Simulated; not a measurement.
# Pb2Bi2Cl2O4, PBE: a self-consistent calculation at fixed positions

Program: an electronic-structure code (development build), plane waves with its own PAW datasets. The cell is strained, with displaced atoms. It was generated, and needn't be a real material.

## Input

Lengths are in Å, energies in eV and positions fractional. Keys for the starting density, mixing and convergence are left out.

```yaml
crystal:
  lattice:
    - [-5.723227, 0.01006, 0.05751]
    - [0.009967, -5.72802, -0.006384]
    - [2.798119, 0.002083, 6.455184]
  atoms:
    - { symbol: Pb, position: [0.361601, 0.758872, 0.79048] }
    - { symbol: Pb, position: [0.635202, 0.250437, 0.205006] }
    - { symbol: Bi, position: [0.079164, 0.796005, 0.176523] }
    - { symbol: Bi, position: [0.901947, 0.248133, 0.793863] }
    - { symbol: Cl, position: [0.783849, 0.712842, 0.516038] }
    - { symbol: Cl, position: [0.22947, 0.25681, 0.496509] }
    - { symbol: O, position: [0.769446, 0.026687, 0.983308] }
    - { symbol: O, position: [0.236439, 0.508649, 0.011084] }
    - { symbol: O, position: [0.234331, 0.96705, 0.019859] }
    - { symbol: O, position: [0.728672, 0.476328, 0.988913] }
kpoints:
  mp_grid: { grid: [4, 3, 3], shift: [0.0, 0.0, 0.0] }
magnetization:
  spin_polarized: false
scf:
  occupations: { method: fermi_dirac }
  lower_state_search: "off"
hamiltonian:
  pseudopotentials: { kind: paw }
  xc: pbe
basis:
  ecutwfc: 420
```

## Result

- Free energy: -53035.8027 eV per cell, -5303.5803 eV per atom (its zero depends on the PAW datasets)
- Energy extrapolated to zero smearing: -53035.8027 eV per cell
- Valence electrons: 96
- k-points at the start of the run: 19
- Spin: not polarised

Electrons near each atom are the smooth valence density's integral over a sphere (radii in Å: Pb 1.40, Bi 1.40, Cl 1.28, O 0.95). The spheres may overlap, only waves up to 11 Å⁻¹ are summed, and the values aren't ionic charges.

| Atom | Electrons |
|---|---|
| Pb 1 | 11.82 |
| Pb 2 | 11.88 |
| Bi 3 | 12.88 |
| Bi 4 | 12.55 |
| Cl 5 | 6.17 |
| Cl 6 | 6.16 |
| O 7 | 5.66 |
| O 8 | 5.54 |
| O 9 | 5.73 |
| O 10 | 5.56 |

Long-wave Fourier components of the smooth valence density, as its integral over the cell times exp(-iG·r), in electrons:

| h k l | d, Å | Re | Im |
|---|---|---|---|
| 0 0 1 | 6.483 | 25.8 | 1.26 |
| 0 1 0 | 5.728 | 2.33 | -0.96 |
| 1 0 0 | 5.274 | 8.27 | 0.88 |
| 1 0 -1 | 5.197 | 0.49 | -0.45 |
| 0 1 -1 | 4.297 | 3.03 | 3.38 |
| 0 1 1 | 4.288 | 2.22 | -0.99 |
| 1 -1 0 | 3.888 | -14.6 | -3.37 |
| 1 1 0 | 3.872 | 21.1 | -1.48 |
| 1 -1 -1 | 3.853 | 11.2 | 2.39 |
| 1 1 -1 | 3.845 | -3.60 | 2.87 |
| 1 0 1 | 3.482 | 3.26 | -0.28 |
| 1 0 -2 | 3.416 | 2.98 | 0.76 |
| 0 0 2 | 3.241 | 0.19 | -3.48 |
| 1 -1 1 | 2.981 | -35.1 | -3.82 |

This state isn't known to be the ground state.
